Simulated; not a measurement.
# Ni8H4Ga4, PBE: a self-consistent calculation at fixed positions

Program: an electronic-structure code (development build), plane waves with its own PAW datasets. The cell is a known structure type with other elements put in, then strained and with its atoms displaced. It was generated, and needn't be a real material.

## Input

Lengths are in Å, energies in eV and positions fractional. Keys for the starting density, mixing and convergence are left out.

```yaml
crystal:
  lattice:
    - [4.710198, -0.002165, 0.018031]
    - [-0.004688, 9.790539, -0.073701]
    - [0.011842, -0.022354, 3.050155]
  atoms:
    - { symbol: Ni, position: [0.699211, 0.196814, 0.277918] }
    - { symbol: Ni, position: [0.285545, 0.788074, 0.724458] }
    - { symbol: Ni, position: [0.207776, 0.319106, 0.742427] }
    - { symbol: Ni, position: [0.815479, 0.699658, 0.221808] }
    - { symbol: H, position: [0.416823, 0.08104, 0.221925] }
    - { symbol: H, position: [0.570629, 0.904041, 0.765514] }
    - { symbol: H, position: [0.915112, 0.407348, 0.760584] }
    - { symbol: H, position: [0.083132, 0.585508, 0.262926] }
    - { symbol: Ga, position: [0.043075, 0.859926, 0.233297] }
    - { symbol: Ga, position: [0.932857, 0.146557, 0.674213] }
    - { symbol: Ga, position: [0.566936, 0.641405, 0.714531] }
    - { symbol: Ga, position: [0.432624, 0.356883, 0.254471] }
    - { symbol: Ni, position: [0.168604, 0.054977, 0.224415] }
    - { symbol: Ni, position: [0.798826, 0.946506, 0.693551] }
    - { symbol: Ni, position: [0.704666, 0.46411, 0.784612] }
    - { symbol: Ni, position: [0.316206, 0.554386, 0.208407] }
kpoints:
  mp_grid: { grid: [4, 2, 6], shift: [0.5, 0.5, 0.5] }
magnetization:
  spin_polarized: false
scf:
  occupations: { method: gaussian, width: 0.1031 }
  lower_state_search: "off"
hamiltonian:
  pseudopotentials: { kind: paw }
  xc: pbe
basis:
  ecutwfc: 420
```

## Result

- Free energy: -61885.6243 eV per cell, -3867.8515 eV per atom (its zero depends on the PAW datasets)
- Energy extrapolated to zero smearing: -61885.6169 eV per cell
- Valence electrons: 200
- k-points at the start of the run: 24
- Spin: not polarised

Electrons near each atom are the smooth valence density's integral over a sphere (radii in Å: Ni 1.38, H 0.66, Ga 1.40). The spheres may overlap, only waves up to 11 Å⁻¹ are summed, and the values aren't ionic charges.

| Atom | Electrons |
|---|---|
| Ni 1 | 19.19 |
| Ni 2 | 18.63 |
| Ni 3 | 18.90 |
| Ni 4 | 18.89 |
| H 5 | 1.01 |
| H 6 | 1.06 |
| H 7 | 1.17 |
| H 8 | 1.11 |
| Ga 9 | 14.70 |
| Ga 10 | 15.28 |
| Ga 11 | 14.88 |
| Ga 12 | 14.67 |
| Ni 13 | 19.03 |
| Ni 14 | 18.96 |
| Ni 15 | 19.01 |
| Ni 16 | 19.01 |

Long-wave Fourier components of the smooth valence density, as its integral over the cell times exp(-iG·r), in electrons:

| h k l | d, Å | Re | Im |
|---|---|---|---|
| 0 1 0 | 9.790 | -3.60 | 2.67 |
| 0 2 0 | 4.895 | -6.66 | -2.91 |
| 1 0 0 | 4.710 | 4.24 | 2.30 |
| 1 -1 0 | 4.246 | 38.7 | 2.50 |
| 1 1 0 | 4.243 | 36.8 | 5.41 |
| 1 -2 0 | 3.395 | -15.7 | 1.16 |
| 1 2 0 | 3.393 | 15.0 | 4.34 |
| 0 3 0 | 3.263 | 0.15 | -3.22 |
| 0 0 1 | 3.050 | -4.31 | -1.51 |
| 0 1 -1 | 2.924 | -8.03 | 8.56 |
| 0 1 1 | 2.900 | -13.2 | -0.89 |
| 1 -3 0 | 2.683 | 4.17 | -2.90 |
| 1 3 0 | 2.681 | -13.4 | -14.2 |
| 0 2 -1 | 2.606 | 36.3 | -1.58 |

This state isn't known to be the ground state.
